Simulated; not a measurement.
# FeBr2, a composed functional: a self-consistent calculation at fixed positions

Program: an electronic-structure code (development build), plane waves with its own PAW datasets. The cell is a known structure type with other elements put in, at an estimated volume. It was generated, and needn't be a real material.

## Input

Lengths are in Å, energies in eV and positions fractional. Keys for the starting density, mixing and convergence are left out.

```yaml
crystal:
  lattice:
    - [3.757692, 0.0, 0.0]
    - [-1.878846, 3.25426, 0.0]
    - [0.0, 0.0, 6.089035]
  atoms:
    - { symbol: Fe, position: [0.0, 0.0, 0.0] }
    - { symbol: Br, position: [0.33333, 0.66667, 0.25] }
    - { symbol: Br, position: [0.66667, 0.33333, 0.75] }
kpoints:
  mp_grid: { grid: [3, 3, 2], shift: [0, 0, 0] }
magnetization:
  spin_polarized: false
scf:
  occupations: { method: fermi_dirac, width: 0.1178 }
hamiltonian:
  pseudopotentials: { kind: paw }
  xc:
    exchange: pbe
    correlation: pbe
    exx: { coeff: 0.244, omega: 0.17 }
basis:
  ecutwfc: 420
```

## Result

The hybrid ran on the mesh above. Its free energy and density were then corrected to a 6×6×3 mesh, by adding the change that a PBE run showed between the two meshes.

- Free energy: -10049.6954 eV per cell, -3349.8985 eV per atom (its zero depends on the PAW datasets)
- Valence electrons: 30
- k-points at the start of the run: 6
- Spin: not polarised

Electrons near each atom are the smooth valence density's integral over a sphere (radii in Å: Fe 1.40, Br 1.40). The spheres may overlap, only waves up to 11 Å⁻¹ are summed, and the values aren't ionic charges.

| Atom | Electrons |
|---|---|
| Fe 1 | 15.10 |
| Br 2 | 6.08 |
| Br 3 | 6.08 |

Long-wave Fourier components of the smooth valence density, as its integral over the cell times exp(-iG·r), in electrons:

| h k l | d, Å | Re | Im |
|---|---|---|---|
| 0 0 1 | 6.089 | 14.5 | 0.00 |
| 0 1 0 | 3.254 | 8.58 | 0.00 |
| 1 0 0 | 3.254 | 8.58 | 0.00 |
| 1 -1 0 | 3.254 | 8.58 | 0.00 |
| 0 0 2 | 3.045 | 5.64 | 0.00 |
| 0 1 1 | 2.870 | 15.5 | 0.00 |
| 0 1 -1 | 2.870 | 6.54 | 0.00 |
| 1 0 1 | 2.870 | 6.54 | 0.00 |
| 1 0 -1 | 2.870 | 15.5 | 0.00 |
| 1 -1 1 | 2.870 | 15.5 | 0.00 |
| 1 -1 -1 | 2.870 | 6.54 | 0.00 |
| 0 1 2 | 2.223 | 10.5 | 0.00 |
| 0 1 -2 | 2.223 | 10.5 | 0.00 |
| 1 0 2 | 2.223 | 10.5 | 0.00 |

This state isn't known to be the ground state.
